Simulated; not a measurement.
# Y3F9, PBEsol: a self-consistent calculation at fixed positions

Program: an electronic-structure code (development build), plane waves with its own PAW datasets. The cell is disordered. It was generated, and needn't be a real material.

## Input

Lengths are in Å, energies in eV and positions fractional. Keys for the starting density, mixing and convergence are left out.

```yaml
crystal:
  lattice:
    - [5.191416, 1.40899, -1.044681]
    - [0.517181, 6.750771, 0.085096]
    - [-0.6834, -0.467562, 6.094]
  atoms:
    - { symbol: "Y", position: [0.194374, 0.056466, 0.897995] }
    - { symbol: "Y", position: [0.785538, 0.600408, 0.914967] }
    - { symbol: "Y", position: [0.412341, 0.615175, 0.31968] }
    - { symbol: F, position: [0.073156, 0.751252, 0.595808] }
    - { symbol: F, position: [0.165684, 0.304434, 0.322498] }
    - { symbol: F, position: [0.670555, 0.19613, 0.469803] }
    - { symbol: F, position: [0.834527, 0.262557, 0.274741] }
    - { symbol: F, position: [0.488535, 0.21837, 0.683916] }
    - { symbol: F, position: [0.700022, 0.162044, 0.988494] }
    - { symbol: F, position: [0.706052, 0.873544, 0.56044] }
    - { symbol: F, position: [0.958535, 0.561939, 0.393053] }
    - { symbol: F, position: [0.396728, 0.398984, 0.910212] }
kpoints:
  mp_grid: { grid: [4, 3, 3], shift: [0.5, 0.5, 0.0] }
magnetization:
  spin_polarized: false
scf:
  occupations: { method: cold, width: 0.2839 }
  lower_state_search: "off"
hamiltonian:
  pseudopotentials: { kind: paw }
  xc: pbesol
basis:
  ecutwfc: 420
```

## Result

- Free energy: -18575.2362 eV per cell, -1547.9363 eV per atom (its zero depends on the PAW datasets)
- Energy extrapolated to zero smearing: -18575.2236 eV per cell
- Valence electrons: 96
- k-points at the start of the run: 18
- Spin: not polarised

Electrons near each atom are the smooth valence density's integral over a sphere (radii in Å: Y 1.40, F 0.96). The spheres may overlap, only waves up to 11 Å⁻¹ are summed, and the values aren't ionic charges.

| Atom | Electrons |
|---|---|
| Y 1 | 8.47 |
| Y 2 | 8.55 |
| Y 3 | 8.51 |
| F 4 | 6.59 |
| F 5 | 6.57 |
| F 6 | 6.50 |
| F 7 | 6.54 |
| F 8 | 6.53 |
| F 9 | 6.58 |
| F 10 | 6.58 |
| F 11 | 6.61 |
| F 12 | 6.61 |

Long-wave Fourier components of the smooth valence density, as its integral over the cell times exp(-iG·r), in electrons:

| h k l | d, Å | Re | Im |
|---|---|---|---|
| 0 1 0 | 6.397 | -7.92 | -13.4 |
| 0 0 1 | 5.836 | -7.34 | 0.05 |
| 1 0 0 | 4.928 | -2.19 | 8.50 |
| 1 1 0 | 4.700 | 0.00 | 13.0 |
| 1 0 -1 | 4.512 | -5.53 | 3.91 |
| 0 1 1 | 4.386 | -4.35 | 3.76 |
| 1 1 -1 | 4.263 | 15.4 | -7.18 |
| 0 1 -1 | 4.240 | 5.27 | -19.6 |
| 1 -1 0 | 3.411 | -4.18 | -5.70 |
| 1 0 1 | 3.298 | -3.48 | -10.9 |
| 1 -1 -1 | 3.295 | -8.79 | -14.4 |
| 1 1 1 | 3.258 | -5.92 | -15.6 |
| 0 2 0 | 3.198 | -15.5 | -13.3 |
| 1 2 0 | 3.191 | 9.61 | -6.68 |

This state isn't known to be the ground state.
